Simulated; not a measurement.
# F6YCs2Na, r2SCAN: a self-consistent calculation at fixed positions

Program: an electronic-structure code (development build), plane waves with its own PAW datasets. The cell is disordered. It was generated, and needn't be a real material.

## Input

Lengths are in Å, energies in eV and positions fractional. Keys for the starting density, mixing and convergence are left out.

```yaml
crystal:
  lattice:
    - [6.284616, -0.796206, -0.040647]
    - [-0.309617, 5.476393, 1.134819]
    - [0.68093, 0.107736, 5.507266]
  atoms:
    - { symbol: F, position: [0.009287, 0.923697, 0.209041] }
    - { symbol: F, position: [0.074925, 0.086459, 0.407941] }
    - { symbol: F, position: [0.167981, 0.877453, 0.64265] }
    - { symbol: F, position: [0.239741, 0.860695, 0.11434] }
    - { symbol: F, position: [0.543762, 0.761903, 0.338779] }
    - { symbol: F, position: [0.819846, 0.038609, 0.335696] }
    - { symbol: "Y", position: [0.478275, 0.178508, 0.259293] }
    - { symbol: Cs, position: [0.17417, 0.375948, 0.796151] }
    - { symbol: Cs, position: [0.676656, 0.855493, 0.836188] }
    - { symbol: Na, position: [0.82241, 0.538838, 0.415096] }
kpoints:
  mp_grid: { grid: [3, 4, 4], shift: [0.0, 0.5, 0.0] }
magnetization:
  spin_polarized: false
scf:
  occupations: { method: fermi_dirac }
  lower_state_search: "off"
hamiltonian:
  pseudopotentials: { kind: paw }
  xc: r2scan
basis:
  ecutwfc: 500
```

## Result

- Free energy: -21571.2762 eV per cell, -2157.1276 eV per atom (its zero depends on the PAW datasets)
- Energy extrapolated to zero smearing: -21571.1746 eV per cell
- Valence electrons: 80
- k-points at the start of the run: 24
- Spin: not polarised

Electrons near each atom are the smooth valence density's integral over a sphere (radii in Å: F 0.96, Y 1.40, Cs 1.40, Na 1.40). The spheres may overlap, only waves up to 11 Å⁻¹ are summed, and the values aren't ionic charges.

| Atom | Electrons |
|---|---|
| F 1 | 6.79 |
| F 2 | 6.82 |
| F 3 | 6.71 |
| F 4 | 6.69 |
| F 5 | 6.72 |
| F 6 | 6.78 |
| Y 7 | 8.64 |
| Cs 8 | 6.70 |
| Cs 9 | 6.72 |
| Na 10 | 8.29 |

Long-wave Fourier components of the smooth valence density, as the integral over the cell of the density times exp(-iG·r), in electrons:

| h k l | d, Å | Re | Im |
|---|---|---|---|
| 1 0 0 | 6.155 | 7.72 | -1.99 |
| 0 0 1 | 5.355 | -12.3 | -21.0 |
| 0 1 0 | 5.351 | 22.6 | 9.48 |
| 1 -1 0 | 4.536 | 7.91 | -5.38 |
| 1 0 1 | 4.397 | 1.75 | -5.72 |
| 0 1 1 | 4.339 | -0.31 | -11.5 |
| 1 0 -1 | 3.758 | -12.8 | -8.44 |
| 1 1 0 | 3.676 | 4.83 | -7.15 |
| 1 -1 -1 | 3.619 | 2.42 | 5.63 |
| 1 1 1 | 3.478 | -2.83 | 1.11 |
| 0 1 -1 | 3.401 | 0.27 | 13.0 |
| 1 -1 1 | 3.322 | -10.3 | -1.08 |
| 2 0 0 | 3.078 | -1.35 | -7.88 |
| 2 -1 0 | 2.948 | -0.61 | -3.01 |

This state isn't known to be the ground state.
